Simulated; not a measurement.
# PbTiO3, a composed functional: a self-consistent calculation at fixed positions

Program: an electronic-structure code (development build), plane waves with its own PAW datasets. The cell matches entry 9011190 of the Crystallography Open Database, at 1.011 times its volume per atom.

## Input

Lengths are in Å, energies in eV and positions fractional. Keys for the starting density, mixing and convergence are left out.

```yaml
crystal:
  lattice:
    - [3.90944074, 0.0, 0.0]
    - [0.0, 3.90944074, 0.0]
    - [0.0, 0.0, 4.18646401]
  atoms:
    - { symbol: Pb, position: [0.0, 0.0, 0.0] }
    - { symbol: Ti, position: [0.5, 0.5, 0.54], spin: 1.0 }
    - { symbol: O, position: [0.5, 0.5, 0.118] }
    - { symbol: O, position: [0.5, 0.0, 0.621] }
    - { symbol: O, position: [0.0, 0.5, 0.621] }
kpoints:
  mp_grid: { grid: [3, 3, 3], shift: [0, 0, 0] }
magnetization:
  spin_polarized: true
scf:
  occupations: { method: fermi_dirac }
hamiltonian:
  pseudopotentials: { kind: paw }
  xc:
    exchange: pbe
    correlation: pbe
    exx: [{ coeff: 0.284, omega: 0.873 }, { coeff: 0.118 }]
basis:
  ecutwfc: 420
```

## Result

The hybrid ran on the mesh above. Its free energy and density were then corrected to a 5×5×4 mesh, by adding the change that a PBE run showed between the two meshes.

- Free energy: -16113.6336 eV per cell, -3222.7267 eV per atom (its zero depends on the PAW datasets)
- Valence electrons: 44
- k-points at the start of the run: 6
- Spin: collinear, with every site's spin moment under 0.01 μB

Electrons near each atom are the smooth valence density's integral over a sphere (radii in Å: Pb 1.40, Ti 1.40, O 0.95). The spheres may overlap, only waves up to 11 Å⁻¹ are summed, and the values aren't ionic charges.

| Atom | Electrons |
|---|---|
| Pb 1 | 11.81 |
| Ti 2 | 11.93 |
| O 3 | 5.73 |
| O 4 | 5.74 |
| O 5 | 5.74 |

Long-wave Fourier components of the smooth valence density, as its integral over the cell times exp(-iG·r), in electrons:

| h k l | d, Å | Re | Im |
|---|---|---|---|
| 0 0 1 | 4.186 | -2.56 | 5.81 |
| 0 1 0 | 3.909 | -4.30 | 0.00 |
| 1 0 0 | 3.909 | -4.30 | 0.00 |
| 0 1 1 | 2.857 | 10.5 | 1.25 |
| 0 1 -1 | 2.857 | 10.5 | -1.25 |
| 1 0 1 | 2.857 | 10.5 | 1.25 |
| 1 0 -1 | 2.857 | 10.5 | -1.25 |
| 1 1 0 | 2.764 | 9.17 | 0.00 |
| 1 -1 0 | 2.764 | 9.17 | 0.00 |
| 1 1 1 | 2.307 | 7.93 | -6.14 |
| 1 1 -1 | 2.307 | 7.93 | 6.14 |
| 1 -1 1 | 2.307 | 7.93 | -6.14 |
| 1 -1 -1 | 2.307 | 7.93 | 6.14 |
| 0 0 2 | 2.093 | 9.61 | -12.2 |

This state isn't known to be the ground state.
